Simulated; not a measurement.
# S4Al2Cu2, r2SCAN: a self-consistent calculation at fixed positions

Program: an electronic-structure code (development build), plane waves with its own PAW datasets. The cell is strained, with displaced atoms. It was generated, and needn't be a real material.

## Input

Lengths are in Å, energies in eV and positions fractional. Keys for the starting density, mixing and convergence are left out.

```yaml
crystal:
  lattice:
    - [-0.005715, 5.270658, -0.005357]
    - [5.233195, -0.005715, -0.070165]
    - [2.682558, 2.637725, -5.326223]
  atoms:
    - { symbol: S, position: [0.367227, 0.397952, 0.754758] }
    - { symbol: S, position: [0.607128, 0.125802, 0.250205] }
    - { symbol: S, position: [0.866853, 0.846935, 0.758043] }
    - { symbol: S, position: [0.132884, 0.621293, 0.255791] }
    - { symbol: Al, position: [0.500646, 0.508697, 0.997162] }
    - { symbol: Al, position: [0.248641, 0.751356, 0.496642] }
    - { symbol: Cu, position: [0.002109, 0.009108, 0.993178] }
    - { symbol: Cu, position: [0.749871, 0.243626, 0.506747] }
kpoints:
  mp_grid: { grid: [4, 4, 4], shift: [0.0, 0.0, 0.5] }
magnetization:
  spin_polarized: false
scf:
  occupations: { method: fermi_dirac, width: 0.0244 }
  lower_state_search: "off"
hamiltonian:
  pseudopotentials: { kind: paw }
  xc: r2scan
basis:
  ecutwfc: 500
```

## Result

- Free energy: -17974.0922 eV per cell, -2246.7615 eV per atom (its zero depends on the PAW datasets)
- Energy extrapolated to zero smearing: -17974.0922 eV per cell
- Valence electrons: 68
- k-points at the start of the run: 32
- Spin: not polarised

Electrons near each atom are the smooth valence density's integral over a sphere (radii in Å: S 1.32, Al 1.40, Cu 1.40). The spheres may overlap, only waves up to 11 Å⁻¹ are summed, and the values aren't ionic charges.

| Atom | Electrons |
|---|---|
| S 1 | 5.62 |
| S 2 | 5.59 |
| S 3 | 5.64 |
| S 4 | 5.60 |
| Al 5 | 2.72 |
| Al 6 | 2.65 |
| Cu 7 | 18.70 |
| Cu 8 | 18.68 |

Long-wave Fourier components of the smooth valence density, as the integral over the cell of the density times exp(-iG·r), in electrons:

| h k l | d, Å | Re | Im |
|---|---|---|---|
| 0 0 1 | 5.287 | 0.20 | 1.46 |
| 0 1 1 | 4.739 | 14.6 | 14.3 |
| 1 0 1 | 4.721 | 14.1 | -14.3 |
| 1 0 0 | 4.713 | 14.9 | 14.7 |
| 0 1 0 | 4.641 | 15.0 | -15.4 |
| 1 -1 0 | 3.717 | -0.07 | 1.44 |
| 1 1 1 | 3.709 | 0.06 | -0.51 |
| 1 -1 -1 | 3.066 | 31.1 | -10.9 |
| 1 1 2 | 3.066 | 30.4 | -11.4 |
| 1 -1 1 | 3.016 | 30.1 | 10.8 |
| 1 1 0 | 3.008 | 29.5 | 10.1 |
| 0 1 2 | 2.960 | 13.9 | -14.4 |
| 1 0 2 | 2.933 | 15.7 | 15.6 |
| 1 0 -1 | 2.927 | 15.0 | -15.1 |

This state isn't known to be the ground state.
